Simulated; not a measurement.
# GaMn3N, a composed functional: a self-consistent calculation at fixed positions

Program: an electronic-structure code (development build), plane waves with its own PAW datasets. The cell is a known structure type with other elements put in, at an estimated volume. It was generated, and needn't be a real material.

## Input

Lengths are in Å, energies in eV and positions fractional. Keys for the starting density, mixing and convergence are left out.

```yaml
crystal:
  lattice:
    - [3.86819705, 0.0, 0.0]
    - [0.0, 3.86819705, 0.0]
    - [0.0, 0.0, 3.86819705]
  atoms:
    - { symbol: Ga, position: [0.0, 0.0, 0.0] }
    - { symbol: Mn, position: [0.0, 0.5, 0.5], spin: 4.5 }
    - { symbol: Mn, position: [0.5, 0.0, 0.5], spin: 4.5 }
    - { symbol: Mn, position: [0.5, 0.5, 0.0], spin: 4.5 }
    - { symbol: "N", position: [0.5, 0.5, 0.5] }
kpoints:
  mp_grid: { grid: [5, 5, 5], shift: [0, 0, 0] }
magnetization:
  spin_polarized: true
scf:
  occupations: { method: fermi_dirac }
hamiltonian:
  pseudopotentials: { kind: paw }
  xc: { exchange: pbe, correlation: pbe, exx: { coeff: 0.249 } }
basis:
  ecutwfc: 420
```

## Result

- Free energy: -15862.7670 eV per cell, -3172.5534 eV per atom (its zero depends on the PAW datasets)
- Energy extrapolated to zero smearing: -15862.7576 eV per cell
- Valence electrons: 63
- k-points at the start of the run: 10
- Spin: collinear
- Total spin moment of the cell: about 3.7 μB

Electrons near each atom are the smooth valence density's integral over a sphere (radii in Å: Ga 1.40, Mn 1.40, N 1.02). The spheres may overlap, only waves up to 11 Å⁻¹ are summed, and the values aren't ionic charges. The spin moments are the program's own, from other spheres that don't overlap.

| Atom | Electrons | Spin moment, μB |
|---|---|---|
| Ga 1 | 12.35 | -0.08 |
| Mn 2 | 15.02 | -3.24 |
| Mn 3 | 15.00 | 3.28 |
| Mn 4 | 15.00 | 3.28 |
| N 5 | 5.35 | -0.02 |

Long-wave Fourier components of the smooth valence density, as its integral over the cell times exp(-iG·r), in electrons:

| h k l | d, Å | Re | Im |
|---|---|---|---|
| 0 0 1 | 3.868 | -5.47 | 0.00 |
| 0 1 0 | 3.868 | -5.47 | 0.00 |
| 1 0 0 | 3.868 | -5.41 | 0.00 |
| 0 1 1 | 2.735 | 1.97 | 0.00 |
| 0 1 -1 | 2.735 | 1.97 | 0.00 |
| 1 0 1 | 2.735 | 2.00 | 0.00 |
| 1 0 -1 | 2.735 | 2.00 | 0.00 |
| 1 1 0 | 2.735 | 2.00 | 0.00 |
| 1 -1 0 | 2.735 | 2.00 | 0.00 |
| 1 1 1 | 2.233 | 30.0 | 0.00 |
| 1 1 -1 | 2.233 | 30.0 | 0.00 |
| 1 -1 1 | 2.233 | 30.0 | 0.00 |
| 1 -1 -1 | 2.233 | 30.0 | 0.00 |
| 0 0 2 | 1.934 | 30.6 | 0.00 |

This state isn't known to be the ground state.
